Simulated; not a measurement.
# Tb4Ge8Pt4, PBE: a self-consistent calculation at fixed positions

Program: an electronic-structure code (development build), plane waves with its own PAW datasets. The cell is a slab in vacuum. It was generated, and needn't be a real material.

## Input

Lengths are in Å, energies in eV and positions fractional. Keys for the starting density, mixing and convergence are left out.

```yaml
crystal:
  lattice:
    - [4.402848, 0.0, 0.0]
    - [0.207697, 8.553336, 0.0]
    - [0.0, 0.0, 15.509089]
  atoms:
    - { symbol: Tb, position: [0.672598, 0.749725, 0.489397] }
    - { symbol: Tb, position: [0.742823, 0.76172, 0.058058] }
    - { symbol: Ge, position: [0.224496, 0.251998, 0.342421] }
    - { symbol: Ge, position: [0.283829, 0.26075, 0.19186] }
    - { symbol: Ge, position: [0.766424, 0.0901, 0.035479] }
    - { symbol: Ge, position: [0.628776, 0.092938, 0.489637] }
    - { symbol: Ge, position: [0.681217, 0.429444, 0.489702] }
    - { symbol: Ge, position: [0.785138, 0.392599, 0.055184] }
    - { symbol: Ge, position: [0.211525, 0.772307, 0.36265] }
    - { symbol: Ge, position: [0.18822, 0.737941, 0.170786] }
    - { symbol: Tb, position: [0.742993, 0.489719, 0.273756] }
    - { symbol: Tb, position: [0.710494, 0.000365, 0.271868] }
    - { symbol: Pt, position: [0.243987, 0.463835, 0.419082] }
    - { symbol: Pt, position: [0.256067, 0.502717, 0.12093] }
    - { symbol: Pt, position: [0.285887, 0.996368, 0.105704] }
    - { symbol: Pt, position: [0.147895, 0.003941, 0.424466] }
kpoints:
  mp_grid: { grid: [4, 2, 1], shift: [0.0, 0.0, 0.0] }
magnetization:
  spin_polarized: false
scf:
  occupations: { method: fermi_dirac }
  lower_state_search: "off"
hamiltonian:
  pseudopotentials: { kind: paw }
  xc: pbe
basis:
  ecutwfc: 420
```

## Result

- Free energy: -124211.8750 eV per cell, -7763.2422 eV per atom (its zero depends on the PAW datasets)
- Energy extrapolated to zero smearing: -124210.1517 eV per cell
- Valence electrons: 260
- k-points at the start of the run: 6
- Spin: not polarised

Electrons near each atom are the smooth valence density's integral over a sphere (radii in Å: Tb 1.40, Ge 1.40, Pt 1.40). The spheres may overlap, only waves up to 11 Å⁻¹ are summed, and the values aren't ionic charges.

| Atom | Electrons |
|---|---|
| Tb 1 | 16.92 |
| Tb 2 | 16.98 |
| Ge 3 | 13.52 |
| Ge 4 | 13.18 |
| Ge 5 | 12.87 |
| Ge 6 | 12.83 |
| Ge 7 | 13.11 |
| Ge 8 | 12.82 |
| Ge 9 | 13.24 |
| Ge 10 | 13.49 |
| Tb 11 | 16.80 |
| Tb 12 | 16.78 |
| Pt 13 | 17.32 |
| Pt 14 | 17.33 |
| Pt 15 | 17.07 |
| Pt 16 | 17.27 |

Long-wave Fourier components of the smooth valence density, as its integral over the cell times exp(-iG·r), in electrons:

| h k l | d, Å | Re | Im |
|---|---|---|---|
| 0 0 1 | 15.509 | -17.0 | -141 |
| 0 1 0 | 8.553 | 1.46 | 1.69 |
| 0 0 2 | 7.755 | 43.8 | -9.92 |
| 0 1 1 | 7.490 | -0.10 | 4.25 |
| 0 1 -1 | 7.490 | 4.17 | -0.73 |
| 0 1 2 | 5.745 | 14.7 | 12.0 |
| 0 1 -2 | 5.745 | -1.02 | 4.96 |
| 0 0 3 | 5.170 | -22.8 | -68.6 |
| 0 1 3 | 4.424 | 19.2 | -11.2 |
| 0 1 -3 | 4.424 | -1.76 | -6.20 |
| 1 0 0 | 4.402 | -8.94 | -0.20 |
| 0 2 0 | 4.277 | 28.6 | 11.9 |
| 1 0 1 | 4.234 | -15.0 | 2.86 |
| 1 0 -1 | 4.234 | 35.9 | 7.53 |

This state isn't known to be the ground state.
